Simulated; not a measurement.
# SmNi2B2, a composed functional: a self-consistent calculation at fixed positions

Program: an electronic-structure code (development build), plane waves with its own PAW datasets. The cell is a known structure type with other elements put in, then strained and with its atoms displaced. It was generated, and needn't be a real material.

## Input

Lengths are in Å, energies in eV and positions fractional. Keys for the starting density, mixing and convergence are left out.

```yaml
crystal:
  lattice:
    - [-0.078977, 3.74999, -0.025649]
    - [3.642521, -0.078977, 0.021775]
    - [1.755685, 1.866235, -4.445462]
  atoms:
    - { symbol: Sm, position: [0.978819, 0.962567, 0.013536] }
    - { symbol: Ni, position: [0.810972, 0.249067, 0.483921] }
    - { symbol: Ni, position: [0.246835, 0.731823, 0.51211] }
    - { symbol: B, position: [0.364247, 0.363089, 0.264464] }
    - { symbol: B, position: [0.634357, 0.633915, 0.780197] }
kpoints:
  mp_grid: { grid: [5, 5, 4], shift: [0.0, 0.5, 0.0] }
magnetization:
  spin_polarized: false
scf:
  occupations: { method: cold, width: 0.0614 }
hamiltonian:
  pseudopotentials: { kind: paw }
  xc: { exchange: r2scan, correlation: pbe }
basis:
  ecutwfc: 500
```

## Result

- Free energy: -20255.7502 eV per cell, -4051.1500 eV per atom (its zero depends on the PAW datasets)
- Energy extrapolated to zero smearing: -20255.7508 eV per cell
- Valence electrons: 58
- k-points at the start of the run: 51
- Spin: not polarised

Electrons near each atom are the smooth valence density's integral over a sphere (radii in Å: Sm 1.40, Ni 1.38, B 1.15). The spheres may overlap, only waves up to 11 Å⁻¹ are summed, and the values aren't ionic charges.

| Atom | Electrons |
|---|---|
| Sm 1 | 13.85 |
| Ni 2 | 18.14 |
| Ni 3 | 18.08 |
| B 4 | 2.90 |
| B 5 | 2.71 |

Long-wave Fourier components of the smooth valence density, as its integral over the cell times exp(-iG·r), in electrons:

| h k l | d, Å | Re | Im |
|---|---|---|---|
| 0 0 1 | 4.443 | -19.4 | -1.43 |
| 1 0 1 | 3.469 | 3.99 | 1.42 |
| 1 0 0 | 3.436 | 13.2 | 0.26 |
| 0 1 0 | 3.382 | 5.68 | 2.17 |
| 0 1 1 | 3.355 | 5.98 | 1.74 |
| 1 -1 0 | 2.668 | -14.8 | 5.32 |
| 1 1 1 | 2.557 | -15.6 | 4.45 |
| 1 0 2 | 2.339 | 7.93 | -0.57 |
| 0 1 -1 | 2.310 | 10.5 | 2.31 |
| 1 0 -1 | 2.309 | 0.73 | 2.86 |
| 1 -1 1 | 2.306 | 28.9 | -6.52 |
| 0 1 2 | 2.285 | 9.91 | 0.42 |
| 1 -1 -1 | 2.270 | 27.9 | -5.74 |
| 0 0 2 | 2.221 | 26.8 | -0.02 |

This state isn't known to be the ground state.
